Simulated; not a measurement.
# TbO2, PBE +U with spin-orbit coupling: a self-consistent calculation at fixed positions

Program: an electronic-structure code (development build), plane waves with its own PAW datasets. The cell is a known structure type with other elements put in, at an estimated volume. It was generated, and needn't be a real material.

## Input

Lengths are in Å, energies in eV and positions fractional. Keys for the starting density, mixing and convergence are left out.

```yaml
crystal:
  lattice:
    - [0.0, 2.55103187, 2.55103187]
    - [2.55103187, 0.0, 2.55103187]
    - [2.55103187, 2.55103187, 0.0]
  atoms:
    - { symbol: Tb, position: [0.0, 0.0, 0.0] }
    - { symbol: O, position: [0.25, 0.25, 0.25] }
    - { symbol: O, position: [0.75, 0.75, 0.75] }
kpoints:
  mp_grid: { grid: [6, 6, 6], shift: [0.0, 0.0, 0.0] }
magnetization:
  noncollinear: true
  spin_orbit: true
scf:
  occupations: { method: gaussian, width: 0.0511 }
hamiltonian:
  pseudopotentials: { kind: paw_fr }
  xc: pbe
  hubbard:
    projectors: all-electron-ortho-atomic
    sites: [{ species: Tb, l: f, u: 6.7, j: 0.64 }]
basis:
  ecutwfc: 420
```

## Result

- Free energy: -11087.6907 eV per cell, -3695.8969 eV per atom (its zero depends on the PAW datasets)
- Energy extrapolated to zero smearing: -11087.6850 eV per cell
- Valence electrons: 31
- k-points at the start of the run: 112 (the crystal's symmetry wasn't imposed)
- Spin: spinor wavefunctions, with every site's spin moment under 0.01 μB

Electrons near each atom are the smooth valence density's integral over a sphere (radii in Å: Tb 1.40, O 0.95). The spheres may overlap, only waves up to 11 Å⁻¹ are summed, and the values aren't ionic charges.

| Atom | Electrons |
|---|---|
| Tb 1 | 17.28 |
| O 2 | 5.73 |
| O 3 | 5.73 |

Eigenvalues of the Hubbard occupation matrices (spin and orbital together):

- Tb 1 4f: 0.01 0.01 0.01 0.01 0.03 0.03 0.96 0.96 0.99 0.99 1.00 1.00 1.00 1.00

Long-wave Fourier components of the smooth valence density, as its integral over the cell times exp(-iG·r), in electrons:

| h k l | d, Å | Re | Im |
|---|---|---|---|
| 0 0 1 | 2.946 | 11.4 | 0.00 |
| 0 1 0 | 2.946 | 11.4 | 0.00 |
| 1 0 0 | 2.946 | 11.4 | 0.00 |
| 1 1 1 | 2.946 | 11.4 | 0.00 |
| 0 1 1 | 2.551 | 2.03 | 0.00 |
| 1 0 1 | 2.551 | 2.03 | 0.00 |
| 1 1 0 | 2.551 | 2.03 | 0.00 |
| 1 2 1 | 1.804 | 11.7 | 0.00 |
| 2 1 1 | 1.804 | 11.7 | 0.00 |
| 0 1 -1 | 1.804 | 11.7 | 0.00 |
| 1 0 -1 | 1.804 | 11.7 | 0.00 |
| 1 1 2 | 1.804 | 11.7 | 0.00 |
| 1 -1 0 | 1.804 | 11.7 | 0.00 |
| 0 1 2 | 1.538 | 4.80 | 0.00 |

A later search on this cell and these settings reached a state 1303 meV per atom lower, so the state above isn't the ground state. An open f shell has many self-consistent states, and a run often ends in a higher one.
